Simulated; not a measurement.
# CeFe5, r2SCAN: a self-consistent calculation at fixed positions

Program: an electronic-structure code (development build), plane waves with its own PAW datasets. The cell is a slab in vacuum. It was generated, and needn't be a real material.

## Input

Lengths are in Å, energies in eV and positions fractional. Keys for the starting density, mixing and convergence are left out.

```yaml
crystal:
  lattice:
    - [4.929235, 0.0, 0.0]
    - [2.471707, -4.275823, 0.0]
    - [0.0, 0.0, 19.28512471]
  atoms:
    - { symbol: Ce, position: [0.018018, 0.962102, 0.5534575] }
    - { symbol: Fe, position: [0.32681, 0.303003, 0.55924579] }
    - { symbol: Fe, position: [0.693485, 0.601391, 0.5377739] }
    - { symbol: Fe, position: [0.512516, 0.514439, 0.44075422] }
    - { symbol: Fe, position: [0.001456, 0.513524, 0.45136168] }
    - { symbol: Fe, position: [0.479445, 0.018986, 0.44454918] }
kpoints:
  mp_grid: { grid: [4, 4, 1], shift: [0.0, 0.5, 0.0] }
magnetization:
  spin_polarized: false
scf:
  occupations: { method: fermi_dirac }
  lower_state_search: "off"
hamiltonian:
  pseudopotentials: { kind: paw }
  xc: r2scan
efield:
  axis: 3
  dipole_correction: true
basis:
  ecutwfc: 500
```

## Result

- Free energy: -29007.0783 eV per cell, -4834.5130 eV per atom (its zero depends on the PAW datasets)
- Energy extrapolated to zero smearing: -29006.7571 eV per cell
- Valence electrons: 92
- k-points at the start of the run: 8
- Spin: not polarised

Electrons near each atom are the smooth valence density's integral over a sphere (radii in Å: Ce 1.40, Fe 1.40). The spheres may overlap, only waves up to 11 Å⁻¹ are summed, and the values aren't ionic charges.

| Atom | Electrons |
|---|---|
| Ce 1 | 9.41 |
| Fe 2 | 15.54 |
| Fe 3 | 15.98 |
| Fe 4 | 15.69 |
| Fe 5 | 15.88 |
| Fe 6 | 15.60 |

Long-wave Fourier components of the smooth valence density, as its integral over the cell times exp(-iG·r), in electrons:

| h k l | d, Å | Re | Im |
|---|---|---|---|
| 0 0 1 | 19.285 | -86.0 | -2.63 |
| 0 0 2 | 9.643 | 69.3 | 5.00 |
| 0 0 3 | 6.428 | -45.7 | -6.75 |
| 0 0 4 | 4.821 | 19.7 | 7.53 |
| 0 1 0 | 4.276 | -21.6 | -2.25 |
| 1 1 0 | 4.274 | -19.4 | -3.46 |
| 1 0 0 | 4.268 | -17.0 | -0.85 |
| 0 1 1 | 4.174 | 23.0 | 4.03 |
| 0 1 -1 | 4.174 | 18.1 | -0.54 |
| 1 1 1 | 4.172 | 17.2 | 5.39 |
| 1 1 -1 | 4.172 | 19.7 | 1.92 |
| 1 0 1 | 4.167 | 17.0 | 4.43 |
| 1 0 -1 | 4.167 | 14.3 | -3.80 |
| 0 1 2 | 3.909 | -21.9 | -4.37 |

This state isn't known to be the ground state.
